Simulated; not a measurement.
# Na4Mg2Pb2, r2SCAN: a self-consistent calculation at fixed positions

Program: an electronic-structure code (development build), plane waves with its own PAW datasets. The cell is a known structure type with other elements put in, at an estimated volume, with no exact symmetry. It was generated, and needn't be a real material.

## Input

Lengths are in Å, energies in eV and positions fractional. Keys for the starting density, mixing and convergence are left out.

```yaml
crystal:
  lattice:
    - [5.16285889, -0.05053876, -0.11468391]
    - [-2.62519702, 4.50997799, -0.00849499]
    - [-0.2282683, -0.15131513, 9.99365669]
  atoms:
    - { symbol: Na, position: [0.315549, 0.680633, 0.586843] }
    - { symbol: Na, position: [0.69004, 0.335045, 0.051935] }
    - { symbol: Na, position: [0.327242, 0.650331, 0.912779] }
    - { symbol: Na, position: [0.597174, 0.286587, 0.389322] }
    - { symbol: Mg, position: [0.045437, 0.035621, 0.226463] }
    - { symbol: Mg, position: [0.043923, 0.966277, 0.757754] }
    - { symbol: Pb, position: [0.308291, 0.660774, 0.212256] }
    - { symbol: Pb, position: [0.668536, 0.332579, 0.744341] }
kpoints:
  mp_grid: { grid: [4, 4, 2], shift: [0.0, 0.0, 0.0] }
magnetization:
  spin_polarized: false
scf:
  occupations: { method: fermi_dirac }
  lower_state_search: "off"
hamiltonian:
  pseudopotentials: { kind: paw }
  xc: r2scan
basis:
  ecutwfc: 500
```

## Result

- Free energy: -33650.0866 eV per cell, -4206.2608 eV per atom (its zero depends on the PAW datasets)
- Energy extrapolated to zero smearing: -33650.0673 eV per cell
- Valence electrons: 84
- k-points at the start of the run: 20
- Spin: not polarised

Electrons near each atom are the smooth valence density's integral over a sphere (radii in Å: Na 1.40, Mg 1.40, Pb 1.40). The spheres may overlap, only waves up to 11 Å⁻¹ are summed, and the values aren't ionic charges.

| Atom | Electrons |
|---|---|
| Na 1 | 8.23 |
| Na 2 | 8.28 |
| Na 3 | 8.30 |
| Na 4 | 8.23 |
| Mg 5 | 8.81 |
| Mg 6 | 8.82 |
| Pb 7 | 12.18 |
| Pb 8 | 12.19 |

Long-wave Fourier components of the smooth valence density, as the integral over the cell of the density times exp(-iG·r), in electrons:

| h k l | d, Å | Re | Im |
|---|---|---|---|
| 0 0 1 | 9.983 | 6.05 | 1.13 |
| 0 0 2 | 4.991 | -22.7 | -4.53 |
| 1 -1 0 | 4.511 | -12.1 | -5.52 |
| 0 1 0 | 4.482 | -8.02 | -1.22 |
| 1 0 0 | 4.432 | -8.67 | -7.41 |
| 1 -1 -1 | 4.149 | -7.48 | 3.75 |
| 0 1 -1 | 4.137 | -3.02 | 2.28 |
| 1 0 -1 | 4.134 | 8.41 | 0.44 |
| 1 -1 1 | 4.074 | 6.28 | 1.37 |
| 0 1 1 | 4.043 | -2.83 | -0.32 |
| 1 0 1 | 3.971 | -3.05 | 0.70 |
| 1 0 -2 | 3.407 | -9.23 | 7.98 |
| 1 -1 -2 | 3.388 | -17.0 | 2.36 |
| 0 1 -2 | 3.387 | -18.0 | -0.01 |

This state isn't known to be the ground state.
